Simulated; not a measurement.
# O12Cd2V4, PBE +U: a self-consistent calculation at fixed positions

Program: an electronic-structure code (development build), plane waves with its own PAW datasets. The cell matches entry 1527174 of the Crystallography Open Database, at 1.000 times its volume per atom.

## Input

Lengths are in Å, energies in eV and positions fractional. Keys for the starting density, mixing and convergence are left out.

```yaml
crystal:
  lattice:
    - [9.35915978, 0.0, 0.0]
    - [7.29437453, -1.78403046, -6.47185049]
    - [7.29437453, 1.78403046, -6.47185049]
  atoms:
    - { symbol: O, position: [0.02485, 0.28115, 0.28115] }
    - { symbol: O, position: [0.52485, 0.78115, 0.78115] }
    - { symbol: O, position: [0.47515, 0.21885, 0.21885] }
    - { symbol: O, position: [0.97515, 0.71885, 0.71885] }
    - { symbol: Cd, position: [0.0, 0.0, 0.0] }
    - { symbol: Cd, position: [0.5, 0.5, 0.5] }
    - { symbol: V, position: [0.00785, 0.18015, 0.18015] }
    - { symbol: V, position: [0.50785, 0.68015, 0.68015] }
    - { symbol: V, position: [0.49215, 0.31985, 0.31985] }
    - { symbol: V, position: [0.99215, 0.81985, 0.81985] }
    - { symbol: O, position: [0.26775, 0.06325, 0.06325] }
    - { symbol: O, position: [0.76775, 0.56325, 0.56325] }
    - { symbol: O, position: [0.23225, 0.43675, 0.43675] }
    - { symbol: O, position: [0.73225, 0.93675, 0.93675] }
    - { symbol: O, position: [0.3758, 0.6512, 0.6512] }
    - { symbol: O, position: [0.8758, 0.1512, 0.1512] }
    - { symbol: O, position: [0.1242, 0.8488, 0.8488] }
    - { symbol: O, position: [0.6242, 0.3488, 0.3488] }
kpoints:
  mp_grid: { grid: [3, 5, 5], shift: [0.5, 0.5, 0.5] }
magnetization:
  spin_polarized: true
scf:
  occupations: { method: gaussian, width: 0.2803 }
hamiltonian:
  pseudopotentials: { kind: paw }
  xc: pbe
  hubbard:
    projectors: all-electron-ortho-atomic
    sites: [{ species: V, l: d, u_eff: 1.28 }]
basis:
  ecutwfc: 420
```

## Result

- Free energy: -34969.9812 eV per cell, -1942.7767 eV per atom (its zero depends on the PAW datasets)
- Energy extrapolated to zero smearing: -34969.9812 eV per cell
- Valence electrons: 164
- k-points at the start of the run: 24
- Spin: collinear, with every site's spin moment under 0.01 μB

Electrons near each atom are the smooth valence density's integral over a sphere (radii in Å: O 0.95, Cd 1.40, V 1.40). The spheres may overlap, only waves up to 11 Å⁻¹ are summed, and the values aren't ionic charges.

| Atom | Electrons |
|---|---|
| O 1 | 5.76 |
| O 2 | 5.76 |
| O 3 | 5.76 |
| O 4 | 5.76 |
| Cd 5 | 18.66 |
| Cd 6 | 18.66 |
| V 7 | 14.21 |
| V 8 | 14.21 |
| V 9 | 14.21 |
| V 10 | 14.21 |
| O 11 | 5.70 |
| O 12 | 5.70 |
| O 13 | 5.70 |
| O 14 | 5.70 |
| O 15 | 5.69 |
| O 16 | 5.69 |
| O 17 | 5.69 |
| O 18 | 5.69 |

Long-wave Fourier components of the smooth valence density, as its integral over the cell times exp(-iG·r), in electrons:

| h k l | d, Å | Re | Im |
|---|---|---|---|
| 0 1 1 | 6.472 | -5.59 | 0.00 |
| 2 2 2 | 4.458 | 30.6 | 0.00 |
| 2 1 1 | 4.339 | -3.37 | 0.00 |
| 1 0 1 | 3.300 | 44.4 | 0.00 |
| 1 1 0 | 3.300 | 44.4 | 0.00 |
| 2 3 3 | 3.240 | 60.6 | 0.00 |
| 0 2 2 | 3.236 | 19.8 | 0.00 |
| 1 1 2 | 3.126 | -18.3 | 0.00 |
| 1 2 1 | 3.126 | -18.3 | 0.00 |
| 2 0 0 | 3.106 | 60.3 | 0.00 |
| 1 0 -1 | 2.784 | 41.7 | 0.00 |
| 1 -1 0 | 2.784 | 41.7 | 0.00 |
| 1 2 3 | 2.495 | 9.11 | 0.00 |
| 1 3 2 | 2.495 | 9.11 | 0.00 |

This state isn't known to be the ground state.
